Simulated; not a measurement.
# PbVO3, a composed functional: a self-consistent calculation at fixed positions

Program: an electronic-structure code (development build), plane waves with its own PAW datasets. The cell is a known structure type with other elements put in, at an estimated volume. It was generated, and needn't be a real material.

## Input

Lengths are in Å, energies in eV and positions fractional. Keys for the starting density, mixing and convergence are left out.

```yaml
crystal:
  lattice:
    - [3.953984, 0.0, 0.0]
    - [0.0, 3.953984, 0.0]
    - [0.0, 0.0, 3.953984]
  atoms:
    - { symbol: Pb, position: [0.0, 0.0, 0.0] }
    - { symbol: V, position: [0.5, 0.5, 0.5], spin: 2.0 }
    - { symbol: O, position: [0.0, 0.5, 0.5] }
    - { symbol: O, position: [0.5, 0.0, 0.5] }
    - { symbol: O, position: [0.5, 0.5, 0.0] }
kpoints:
  mp_grid: { grid: [5, 5, 5], shift: [0, 0, 0] }
magnetization:
  spin_polarized: true
scf:
  occupations: { method: fermi_dirac, width: 0.0212 }
hamiltonian:
  pseudopotentials: { kind: paw }
  xc:
    exchange: pbe
    correlation: pbe
    exx: { coeff: 0.396, omega: 0.107 }
basis:
  ecutwfc: 420
```

## Result

- Free energy: -16525.8649 eV per cell, -3305.1730 eV per atom (its zero depends on the PAW datasets)
- Energy extrapolated to zero smearing: -16525.8649 eV per cell
- Valence electrons: 45
- k-points at the start of the run: 10
- Spin: collinear
- Total spin moment of the cell: about 1.0 μB

Electrons near each atom are the smooth valence density's integral over a sphere (radii in Å: Pb 1.40, V 1.40, O 0.95). The spheres may overlap, only waves up to 11 Å⁻¹ are summed, and the values aren't ionic charges. The spin moments are the program's own, from other spheres that don't overlap.

| Atom | Electrons | Spin moment, μB |
|---|---|---|
| Pb 1 | 11.71 | 0.00 |
| V 2 | 12.78 | 0.85 |
| O 3 | 5.73 | -0.01 |
| O 4 | 5.73 | -0.01 |
| O 5 | 5.73 | -0.01 |

Long-wave Fourier components of the smooth valence density, as the integral over the cell of the density times exp(-iG·r), in electrons:

| h k l | d, Å | Re | Im |
|---|---|---|---|
| 0 0 1 | 3.954 | -5.32 | 0.00 |
| 0 1 0 | 3.954 | -5.32 | 0.00 |
| 1 0 0 | 3.954 | -5.32 | 0.00 |
| 0 1 1 | 2.796 | 10.3 | 0.00 |
| 0 1 -1 | 2.796 | 10.2 | 0.00 |
| 1 0 1 | 2.796 | 10.2 | 0.00 |
| 1 0 -1 | 2.796 | 10.3 | 0.00 |
| 1 1 0 | 2.796 | 10.3 | 0.00 |
| 1 -1 0 | 2.796 | 10.2 | 0.00 |
| 1 1 1 | 2.283 | 9.69 | 0.00 |
| 1 1 -1 | 2.283 | 9.69 | 0.00 |
| 1 -1 1 | 2.283 | 9.79 | 0.00 |
| 1 -1 -1 | 2.283 | 9.69 | 0.00 |
| 0 0 2 | 1.977 | 18.7 | 0.00 |

This state isn't known to be the ground state. A hybrid can settle in a wrong state on a partly filled d or f shell, so these values are doubtful.
